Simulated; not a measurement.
# Al2HgS4, PBE: a self-consistent calculation at fixed positions

Program: an electronic-structure code (development build), plane waves with its own PAW datasets. The cell is disordered. It was generated, and needn't be a real material.

## Input

Lengths are in Å, energies in eV and positions fractional. Keys for the starting density, mixing and convergence are left out.

```yaml
crystal:
  lattice:
    - [6.433919, -0.379982, 0.699284]
    - [-0.153717, 4.475272, 0.912582]
    - [-0.231981, -0.110289, 5.346312]
  atoms:
    - { symbol: Al, position: [0.752273, 0.104628, 0.66221] }
    - { symbol: Hg, position: [0.220413, 0.345886, 0.065945] }
    - { symbol: Al, position: [0.049778, 0.759046, 0.397305] }
    - { symbol: S, position: [0.711066, 0.052245, 0.179464] }
    - { symbol: S, position: [0.320887, 0.930614, 0.744031] }
    - { symbol: S, position: [0.832271, 0.597832, 0.994516] }
    - { symbol: S, position: [0.464623, 0.588608, 0.420439] }
kpoints:
  mp_grid: { grid: [3, 4, 4], shift: [0.5, 0.5, 0.5] }
magnetization:
  spin_polarized: false
scf:
  occupations: { method: fermi_dirac }
  lower_state_search: "off"
hamiltonian:
  pseudopotentials: { kind: paw }
  xc: pbe
basis:
  ecutwfc: 420
```

## Result

- Free energy: -18494.3285 eV per cell, -2642.0469 eV per atom (its zero depends on the PAW datasets)
- Energy extrapolated to zero smearing: -18494.2621 eV per cell
- Valence electrons: 50
- k-points at the start of the run: 24
- Spin: not polarised

Electrons near each atom are the smooth valence density's integral over a sphere (radii in Å: Al 1.40, Hg 1.40, S 1.32). The spheres may overlap, only waves up to 11 Å⁻¹ are summed, and the values aren't ionic charges.

| Atom | Electrons |
|---|---|
| Al 1 | 1.63 |
| Hg 2 | 18.47 |
| Al 3 | 1.64 |
| S 4 | 5.11 |
| S 5 | 5.04 |
| S 6 | 5.10 |
| S 7 | 5.01 |

Long-wave Fourier components of the smooth valence density, as its integral over the cell times exp(-iG·r), in electrons:

| h k l | d, Å | Re | Im |
|---|---|---|---|
| 1 0 0 | 6.447 | -0.56 | -12.6 |
| 0 0 1 | 5.247 | 15.6 | -7.94 |
| 0 1 0 | 4.479 | -7.12 | -7.66 |
| 1 0 1 | 4.239 | 5.76 | -9.11 |
| 1 0 -1 | 3.919 | 7.29 | -7.52 |
| 1 -1 0 | 3.830 | 7.83 | 9.88 |
| 0 1 1 | 3.771 | -12.5 | -6.12 |
| 1 1 0 | 3.544 | -11.8 | 4.43 |
| 1 -1 -1 | 3.272 | -1.55 | 11.1 |
| 1 1 1 | 3.238 | -9.18 | 8.58 |
| 2 0 0 | 3.223 | -15.5 | -0.45 |
| 0 1 -1 | 3.131 | -0.98 | -14.4 |
| 1 -1 1 | 2.941 | 13.7 | -0.03 |
| 2 0 1 | 2.850 | -18.2 | 0.11 |

This state isn't known to be the ground state.
